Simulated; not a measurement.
# TbRh5, r2SCAN: a self-consistent calculation at fixed positions

Program: an electronic-structure code (development build), plane waves with its own PAW datasets. The cell is strained, with displaced atoms. It was generated, and needn't be a real material.

## Input

Lengths are in Å, energies in eV and positions fractional. Keys for the starting density, mixing and convergence are left out.

```yaml
crystal:
  lattice:
    - [2.575579, 4.459533, -0.058893]
    - [-2.543169, 4.440821, -0.056094]
    - [-0.002339, -0.055474, 4.301322]
  atoms:
    - { symbol: Tb, position: [0.967217, 0.011088, 0.999853] }
    - { symbol: Rh, position: [0.53576, 0.467414, 0.512233] }
    - { symbol: Rh, position: [0.469767, 0.999561, 0.502184] }
    - { symbol: Rh, position: [0.025844, 0.496126, 0.499123] }
    - { symbol: Rh, position: [0.336968, 0.335004, 0.030658] }
    - { symbol: Rh, position: [0.668893, 0.640316, 0.992323] }
kpoints:
  mp_grid: { grid: [4, 4, 4], shift: [0.5, 0.0, 0.0] }
magnetization:
  spin_polarized: true
scf:
  occupations: { method: fermi_dirac }
hamiltonian:
  pseudopotentials: { kind: paw }
  xc: r2scan
basis:
  ecutwfc: 500
```

## Result

- Free energy: -42034.9177 eV per cell, -7005.8196 eV per atom (its zero depends on the PAW datasets)
- Energy extrapolated to zero smearing: -42034.8011 eV per cell
- Valence electrons: 104
- k-points at the start of the run: 32
- Spin: collinear
- Total spin moment of the cell: about 6.3 μB

Electrons near each atom are the smooth valence density's integral over a sphere (radii in Å: Tb 1.40, Rh 1.40). The spheres may overlap, only waves up to 11 Å⁻¹ are summed, and the values aren't ionic charges. The spin moments are the program's own, from other spheres that don't overlap.

| Atom | Electrons | Spin moment, μB |
|---|---|---|
| Tb 1 | 16.72 | 6.04 |
| Rh 2 | 16.61 | 0.01 |
| Rh 3 | 16.52 | 0.00 |
| Rh 4 | 16.57 | 0.00 |
| Rh 5 | 16.56 | 0.09 |
| Rh 6 | 16.49 | 0.10 |

Long-wave Fourier components of the smooth valence density, as its integral over the cell times exp(-iG·r), in electrons:

| h k l | d, Å | Re | Im |
|---|---|---|---|
| 1 0 0 | 4.451 | -12.6 | 1.54 |
| 1 1 0 | 4.449 | -10.1 | 0.32 |
| 0 1 0 | 4.423 | -14.4 | -5.29 |
| 0 0 1 | 4.300 | 0.79 | -0.77 |
| 1 1 -1 | 3.133 | 10.9 | 0.12 |
| 1 0 -1 | 3.114 | 13.6 | 4.40 |
| 0 1 -1 | 3.102 | 12.0 | 0.69 |
| 1 0 1 | 3.072 | 8.60 | 4.00 |
| 0 1 1 | 3.065 | 7.79 | 0.95 |
| 1 1 1 | 3.053 | 15.5 | 3.22 |
| 2 1 0 | 2.574 | 18.5 | 12.5 |
| 1 -1 0 | 2.559 | 17.9 | -2.83 |
| 1 2 0 | 2.558 | 18.7 | -1.37 |
| 2 1 -1 | 2.232 | 31.6 | -1.98 |

This state isn't known to be the ground state. An open f shell has many self-consistent states, and a run often ends in a higher one.
